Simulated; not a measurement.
# Te2K3, a composed functional: a self-consistent calculation at fixed positions

Program: an electronic-structure code (development build), plane waves with its own PAW datasets. The cell is a crystal's, with a point defect. It was generated, and needn't be a real material.

## Input

Lengths are in Å, energies in eV and positions fractional. Keys for the starting density, mixing and convergence are left out.

```yaml
crystal:
  lattice:
    - [-3.986401, -0.008238, 4.024396]
    - [3.979213, 0.00132, 4.017208]
    - [0.009558, 8.034513, -0.006919]
  atoms:
    - { symbol: Te, position: [0.023813, 0.008615, 0.029505] }
    - { symbol: Te, position: [0.493241, 0.515143, 0.453616] }
    - { symbol: K, position: [0.453149, 0.981636, 0.700576] }
    - { symbol: K, position: [0.008996, 0.533292, 0.805196] }
    - { symbol: K, position: [0.480089, 0.9638, 0.245392] }
kpoints:
  mp_grid: { grid: [2, 2, 2], shift: [0, 0, 0] }
magnetization:
  spin_polarized: false
scf:
  occupations: { method: fermi_dirac }
hamiltonian:
  pseudopotentials: { kind: paw }
  xc:
    exchange: pbe
    correlation: pbe
    exx: { coeff: 0.385, omega: 0.322 }
basis:
  ecutwfc: 420
```

## Result

The hybrid ran on the mesh above. Its free energy and density were then corrected to a 3×3×3 mesh, by adding the change that a PBE run showed between the two meshes.

- Free energy: -18593.7712 eV per cell, -3718.7542 eV per atom (its zero depends on the PAW datasets)
- Valence electrons: 59
- k-points at the start of the run: 8
- Spin: not polarised

Electrons near each atom are the smooth valence density's integral over a sphere (radii in Å: Te 1.40, K 1.40). The spheres may overlap, only waves up to 11 Å⁻¹ are summed, and the values aren't ionic charges.

| Atom | Electrons |
|---|---|
| Te 1 | 14.11 |
| Te 2 | 14.08 |
| K 3 | 7.83 |
| K 4 | 7.83 |
| K 5 | 7.88 |

Long-wave Fourier components of the smooth valence density, as its integral over the cell times exp(-iG·r), in electrons:

| h k l | d, Å | Re | Im |
|---|---|---|---|
| 0 0 1 | 8.034 | 0.92 | 0.00 |
| 1 0 0 | 5.664 | -7.03 | -6.07 |
| 0 1 0 | 5.654 | 7.28 | 4.52 |
| 1 0 -1 | 4.636 | 27.7 | -9.06 |
| 0 1 1 | 4.625 | 20.2 | -6.58 |
| 1 0 1 | 4.623 | 29.4 | 7.22 |
| 0 1 -1 | 4.623 | 20.8 | 3.48 |
| 1 1 0 | 4.021 | 5.60 | -5.98 |
| 0 0 2 | 4.017 | 4.57 | 2.18 |
| 1 -1 0 | 3.983 | 4.71 | -0.93 |
| 1 1 -1 | 3.598 | 1.45 | 9.46 |
| 1 1 1 | 3.593 | -2.16 | -10.3 |
| 1 -1 -1 | 3.572 | -2.67 | 7.57 |
| 1 -1 1 | 3.565 | 2.59 | -12.5 |

This state isn't known to be the ground state.
